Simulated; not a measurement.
# VCrO2, PBEsol: a self-consistent calculation at fixed positions

Program: an electronic-structure code (development build), plane waves with its own PAW datasets. The cell is a known structure type with other elements put in, at an estimated volume. It was generated, and needn't be a real material.

## Input

Lengths are in Å, energies in eV and positions fractional. Keys for the starting density, mixing and convergence are left out.

```yaml
crystal:
  lattice:
    - [0.69198136, -2.80665872, 0.0]
    - [0.69198136, -1.31802342, -2.47793485]
    - [5.34589641, 2.80665872, 0.0]
  atoms:
    - { symbol: V, position: [0.0, 0.0, 0.0], spin: 2, spin_axis: [1.0, 0.0, 0.0] }
    - { symbol: Cr, position: [0.0, 0.5, 0.5], spin: 3, spin_axis: [1.0, 0.0, 0.0] }
    - { symbol: O, position: [0.222, 0.889, 0.333] }
    - { symbol: O, position: [0.778, 0.111, 0.667] }
kpoints:
  mp_grid: { grid: [7, 7, 3], shift: [0.0, 0.0, 0.5] }
magnetization:
  noncollinear: true
  spin_orbit: false
  spin_spiral: { q: [0.5, 0.0, 0.0] }
scf:
  occupations: { method: fermi_dirac }
hamiltonian:
  pseudopotentials: { kind: paw }
  xc: pbesol
basis:
  ecutwfc: 420
```

## Result

- Free energy: -7356.8699 eV per cell, -1839.2175 eV per atom (its zero depends on the PAW datasets)
- Energy extrapolated to zero smearing: -7356.8112 eV per cell
- Valence electrons: 39
- k-points at the start of the run: 44
- Spin: spinor wavefunctions

Electrons near each atom are the smooth valence density's integral over a sphere (radii in Å: V 1.40, Cr 1.40, O 0.95). The spheres may overlap, only waves up to 11 Å⁻¹ are summed, and the values aren't ionic charges. The spin moments are the program's own, under a smooth weight round each atom that overlaps its neighbours', so an atom can show some of a neighbour's spin and they needn't add up to the total. Each is in the spiral's frame at its atom.

| Atom | Electrons | Spin moment (x, y, z), μB |
|---|---|---|
| V 1 | 12.46 | 1.51, 0.00, 0.00 |
| Cr 2 | 14.72 | 2.40, 0.00, 0.00 |
| O 3 | 5.83 | 0.18, -0.15, 0.00 |
| O 4 | 5.83 | 0.18, 0.15, 0.00 |

Long-wave Fourier components of the smooth valence density, as its integral over the cell times exp(-iG·r), in electrons:

| h k l | d, Å | Re | Im |
|---|---|---|---|
| 0 0 1 | 5.803 | -6.48 | 0.00 |
| 0 0 2 | 2.901 | 13.0 | 0.00 |
| 1 0 -1 | 2.478 | 4.84 | 0.00 |
| 1 1 0 | 2.478 | 4.85 | 0.00 |
| 0 1 0 | 2.478 | 4.85 | 0.00 |
| 1 0 0 | 2.406 | 16.2 | 0.00 |
| 0 1 1 | 2.406 | 16.1 | 0.00 |
| 1 1 -1 | 2.406 | 16.1 | 0.00 |
| 1 0 -2 | 2.170 | 7.17 | 0.00 |
| 1 1 1 | 2.170 | 7.18 | 0.00 |
| 0 1 -1 | 2.170 | 7.18 | 0.00 |
| 1 0 1 | 2.033 | -6.75 | 0.00 |
| 0 1 2 | 2.033 | -6.75 | 0.00 |
| 1 1 -2 | 2.033 | -6.75 | 0.00 |

This state isn't known to be the ground state.
